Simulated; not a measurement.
# Co, PBE: a self-consistent calculation at fixed positions

Program: an electronic-structure code (development build), plane waves with its own PAW datasets. The system is an isolated atom, molecule or cluster in a periodic box.

## Input

Lengths are in Å, energies in eV and positions fractional. Keys for the starting density, mixing and convergence are left out.

```yaml
crystal:
  lattice:
    - [9.009429, 0.0, 0.0]
    - [0.0, 5.293879, 0.0]
    - [0.0, 0.0, 6.786628]
  atoms:
    - { symbol: Co, position: [0.729242, 0.874435, 0.615646] }
kpoints:
  mp_grid: { grid: [1, 1, 1], shift: [0.0, 0.0, 0.0] }
magnetization:
  spin_polarized: false
scf:
  occupations: { method: fermi_dirac }
  lower_state_search: "off"
hamiltonian:
  pseudopotentials: { kind: paw }
  xc: pbe
basis:
  ecutwfc: 420
```

## Result

- Free energy: -5120.0363 eV per cell, -5120.0363 eV per atom (its zero depends on the PAW datasets)
- Energy extrapolated to zero smearing: -5119.7098 eV per cell
- Valence electrons: 17
- k-points at the start of the run: 1
- Spin: not polarised

Electrons near each atom are the smooth valence density's integral over a sphere (radii in Å: Co 1.39). The spheres may overlap, only waves up to 11 Å⁻¹ are summed, and the values aren't ionic charges.

| Atom | Electrons |
|---|---|
| Co 1 | 15.70 |

Long-wave Fourier components of the smooth valence density, as its integral over the cell times exp(-iG·r), in electrons:

| h k l | d, Å | Re | Im |
|---|---|---|---|
| 1 0 0 | 9.009 | -2.12 | 16.1 |
| 0 0 1 | 6.787 | -11.8 | 10.5 |
| 1 0 1 | 5.421 | -8.53 | -12.6 |
| 1 0 -1 | 5.421 | 11.5 | -9.95 |
| 0 1 0 | 5.294 | 10.6 | 10.7 |
| 1 1 0 | 4.564 | -11.6 | 8.81 |
| 1 -1 0 | 4.564 | 8.90 | 11.5 |
| 2 0 0 | 4.505 | -14.1 | -3.76 |
| 0 1 1 | 4.174 | -14.2 | -0.88 |
| 0 1 -1 | 4.174 | -0.78 | -14.2 |
| 1 1 1 | 3.787 | 2.64 | -13.5 |
| 1 1 -1 | 3.787 | 13.7 | 1.04 |
| 1 -1 1 | 3.787 | -13.5 | -2.54 |
| 1 -1 -1 | 3.787 | 0.94 | -13.7 |

This state isn't known to be the ground state.
